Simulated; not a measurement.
# K4Li2Al2F12, r2SCAN: a self-consistent calculation at fixed positions

Program: an electronic-structure code (development build), plane waves with its own PAW datasets. The cell is strained, with displaced atoms. It was generated, and needn't be a real material.

## Input

Lengths are in Å, energies in eV and positions fractional. Keys for the starting density, mixing and convergence are left out.

```yaml
crystal:
  lattice:
    - [-7.757893, 3.827779, 3.713772]
    - [4.009893, -0.08226, 4.057925]
    - [3.927973, 3.926171, -0.00034]
  atoms:
    - { symbol: K, position: [0.1225, 0.355169, 0.395088] }
    - { symbol: K, position: [0.629845, 0.870134, 0.882968] }
    - { symbol: K, position: [0.372043, 0.107879, 0.119098] }
    - { symbol: K, position: [0.89289, 0.62207, 0.634269] }
    - { symbol: Li, position: [0.249608, 0.739244, 0.74385] }
    - { symbol: Li, position: [0.753903, 0.267856, 0.246061] }
    - { symbol: Al, position: [0.998549, 0.978373, 0.020227] }
    - { symbol: Al, position: [0.497682, 0.473466, 0.513378] }
    - { symbol: F, position: [0.373782, 0.597212, 0.639774] }
    - { symbol: F, position: [0.866753, 0.123341, 0.123063] }
    - { symbol: F, position: [0.095995, 0.909382, 0.344637] }
    - { symbol: F, position: [0.595997, 0.383086, 0.833934] }
    - { symbol: F, position: [0.103788, 0.892387, 0.904257] }
    - { symbol: F, position: [0.606895, 0.406588, 0.347884] }
    - { symbol: F, position: [0.377666, 0.59728, 0.160659] }
    - { symbol: F, position: [0.883781, 0.139605, 0.651351] }
    - { symbol: F, position: [0.090507, 0.344193, 0.893987] }
    - { symbol: F, position: [0.604476, 0.811182, 0.40592] }
    - { symbol: F, position: [0.38765, 0.145505, 0.640053] }
    - { symbol: F, position: [0.88524, 0.643786, 0.105506] }
kpoints:
  mp_grid: { grid: [2, 4, 4], shift: [0.0, 0.5, 0.0] }
magnetization:
  spin_polarized: false
scf:
  occupations: { method: methfessel_paxton, width: 0.0312 }
  lower_state_search: "off"
hamiltonian:
  pseudopotentials: { kind: paw }
  xc: r2scan
basis:
  ecutwfc: 500
```

## Result

- Free energy: -17411.2842 eV per cell, -870.5642 eV per atom (its zero depends on the PAW datasets)
- Energy extrapolated to zero smearing: -17411.2842 eV per cell
- Valence electrons: 132
- k-points at the start of the run: 16
- Spin: not polarised

Electrons near each atom are the smooth valence density's integral over a sphere (radii in Å: K 1.40, Li 1.40, Al 1.40, F 0.96). The spheres may overlap, only waves up to 11 Å⁻¹ are summed, and the values aren't ionic charges.

| Atom | Electrons |
|---|---|
| K 1 | 7.87 |
| K 2 | 7.87 |
| K 3 | 7.87 |
| K 4 | 7.89 |
| Li 5 | 2.91 |
| Li 6 | 3.08 |
| Al 7 | 5.38 |
| Al 8 | 5.34 |
| F 9 | 6.78 |
| F 10 | 6.77 |
| F 11 | 6.85 |
| F 12 | 6.86 |
| F 13 | 6.87 |
| F 14 | 6.81 |
| F 15 | 6.79 |
| F 16 | 6.78 |
| F 17 | 6.80 |
| F 18 | 6.81 |
| F 19 | 6.82 |
| F 20 | 6.81 |

Long-wave Fourier components of the smooth valence density, as its integral over the cell times exp(-iG·r), in electrons:

| h k l | d, Å | Re | Im |
|---|---|---|---|
| 1 0 0 | 8.826 | 1.34 | 0.22 |
| 0 1 0 | 4.891 | -2.35 | -1.93 |
| 1 -1 -1 | 4.776 | -1.12 | 0.14 |
| 0 0 1 | 4.775 | 2.21 | 1.05 |
| 1 -1 0 | 4.676 | 9.34 | 0.60 |
| 1 0 -1 | 4.550 | 5.01 | 1.38 |
| 0 1 1 | 4.549 | 7.88 | -0.27 |
| 2 0 0 | 4.413 | 12.9 | 1.89 |
| 1 1 0 | 3.966 | 7.30 | -2.33 |
| 2 -1 -1 | 3.921 | 6.15 | 3.07 |
| 1 0 1 | 3.919 | 7.01 | 0.47 |
| 2 -1 0 | 3.644 | -3.50 | -0.89 |
| 2 0 -1 | 3.571 | 1.19 | -1.03 |
| 1 1 1 | 3.570 | -2.46 | -1.44 |

This state isn't known to be the ground state.
